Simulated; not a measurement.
# FPr3, PBE0: a self-consistent calculation at fixed positions

Program: an electronic-structure code (development build), plane waves with its own PAW datasets. The cell is a known structure type with other elements put in, at an estimated volume. It was generated, and needn't be a real material.

## Input

Lengths are in Å, energies in eV and positions fractional. Keys for the starting density, mixing and convergence are left out.

```yaml
crystal:
  lattice:
    - [4.71562, 0.0, 0.0]
    - [0.0, 4.71562, 0.0]
    - [0.0, 0.0, 4.71562]
  atoms:
    - { symbol: F, position: [0.0, 0.0, 0.0] }
    - { symbol: Pr, position: [0.0, 0.5, 0.5] }
    - { symbol: Pr, position: [0.5, 0.0, 0.5] }
    - { symbol: Pr, position: [0.5, 0.5, 0.0] }
kpoints:
  mp_grid: { grid: [2, 2, 2], shift: [0, 0, 0] }
magnetization:
  spin_polarized: false
scf:
  occupations: { method: fermi_dirac }
hamiltonian:
  pseudopotentials: { kind: paw }
  xc: pbe0
basis:
  ecutwfc: 420
```

## Result

The hybrid ran on the mesh above. Its free energy and density were then corrected to a 4×4×4 mesh, by adding the change that a PBE run showed between the two meshes.

- Free energy: -21610.3395 eV per cell, -5402.5849 eV per atom (its zero depends on the PAW datasets)
- Valence electrons: 46
- k-points at the start of the run: 4
- Spin: not polarised

Electrons near each atom are the smooth valence density's integral over a sphere (radii in Å: F 0.96, Pr 1.40). The spheres may overlap, only waves up to 11 Å⁻¹ are summed, and the values aren't ionic charges.

| Atom | Electrons |
|---|---|
| F 1 | 6.60 |
| Pr 2 | 10.54 |
| Pr 3 | 10.54 |
| Pr 4 | 10.54 |

Long-wave Fourier components of the smooth valence density, as its integral over the cell times exp(-iG·r), in electrons:

| h k l | d, Å | Re | Im |
|---|---|---|---|
| 0 0 1 | 4.716 | -2.65 | 0.00 |
| 0 1 0 | 4.716 | -2.65 | 0.00 |
| 1 0 0 | 4.716 | -2.65 | 0.00 |
| 0 1 1 | 3.334 | -0.37 | 0.00 |
| 0 1 -1 | 3.334 | -0.37 | 0.00 |
| 1 0 1 | 3.334 | -0.37 | 0.00 |
| 1 0 -1 | 3.334 | -0.37 | 0.00 |
| 1 1 0 | 3.334 | -0.37 | 0.00 |
| 1 -1 0 | 3.334 | -0.37 | 0.00 |
| 1 1 1 | 2.723 | 19.4 | 0.00 |
| 1 1 -1 | 2.723 | 19.4 | 0.00 |
| 1 -1 1 | 2.723 | 19.4 | 0.00 |
| 1 -1 -1 | 2.723 | 19.4 | 0.00 |
| 0 0 2 | 2.358 | 15.6 | 0.00 |

A later search on this cell and these settings reached a state 218 meV per atom lower, so the state above isn't the ground state.
